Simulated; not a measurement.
# LaSi2Co2, PBE: a self-consistent calculation at fixed positions

Program: an electronic-structure code (development build), plane waves with its own PAW datasets. The cell is strained, with displaced atoms. It was generated, and needn't be a real material.

## Input

Lengths are in Å, energies in eV and positions fractional. Keys for the starting density, mixing and convergence are left out.

```yaml
crystal:
  lattice:
    - [0.022038, 3.918225, -0.021337]
    - [3.845687, 0.022038, 0.025476]
    - [1.901906, 1.996895, -4.865838]
  atoms:
    - { symbol: La, position: [0.989312, 0.972592, 0.996167] }
    - { symbol: Si, position: [0.342828, 0.442154, 0.244751] }
    - { symbol: Si, position: [0.630472, 0.684684, 0.769543] }
    - { symbol: Co, position: [0.73052, 0.213545, 0.560893] }
    - { symbol: Co, position: [0.219997, 0.730352, 0.527791] }
kpoints:
  mp_grid: { grid: [5, 5, 4], shift: [0.0, 0.5, 0.5] }
magnetization:
  spin_polarized: false
scf:
  occupations: { method: fermi_dirac }
  lower_state_search: "off"
hamiltonian:
  pseudopotentials: { kind: paw }
  xc: pbe
basis:
  ecutwfc: 420
```

## Result

- Free energy: -17775.0376 eV per cell, -3555.0075 eV per atom (its zero depends on the PAW datasets)
- Energy extrapolated to zero smearing: -17774.9844 eV per cell
- Valence electrons: 53
- k-points at the start of the run: 50
- Spin: not polarised

Electrons near each atom are the smooth valence density's integral over a sphere (radii in Å: La 1.40, Si 1.40, Co 1.39). The spheres may overlap, only waves up to 11 Å⁻¹ are summed, and the values aren't ionic charges.

| Atom | Electrons |
|---|---|
| La 1 | 8.53 |
| Si 2 | 3.90 |
| Si 3 | 4.61 |
| Co 4 | 17.24 |
| Co 5 | 17.14 |

Long-wave Fourier components of the smooth valence density, as its integral over the cell times exp(-iG·r), in electrons:

| h k l | d, Å | Re | Im |
|---|---|---|---|
| 0 0 1 | 4.867 | -21.1 | 8.43 |
| 1 0 1 | 3.648 | -1.25 | 0.83 |
| 1 0 0 | 3.621 | 4.19 | 0.35 |
| 0 1 0 | 3.593 | 4.50 | 2.19 |
| 0 1 1 | 3.560 | 4.36 | 2.00 |
| 1 1 1 | 2.760 | -19.2 | -1.10 |
| 1 -1 0 | 2.729 | -19.2 | 1.01 |
| 1 0 2 | 2.513 | 8.38 | -1.85 |
| 0 1 -1 | 2.496 | 0.17 | -1.45 |
| 1 0 -1 | 2.486 | 5.00 | 0.91 |
| 0 1 2 | 2.464 | -0.12 | 1.53 |
| 0 0 2 | 2.434 | 20.0 | -11.3 |
| 1 1 0 | 2.403 | 23.1 | 7.86 |
| 1 1 2 | 2.399 | 23.7 | -4.21 |

This state isn't known to be the ground state.
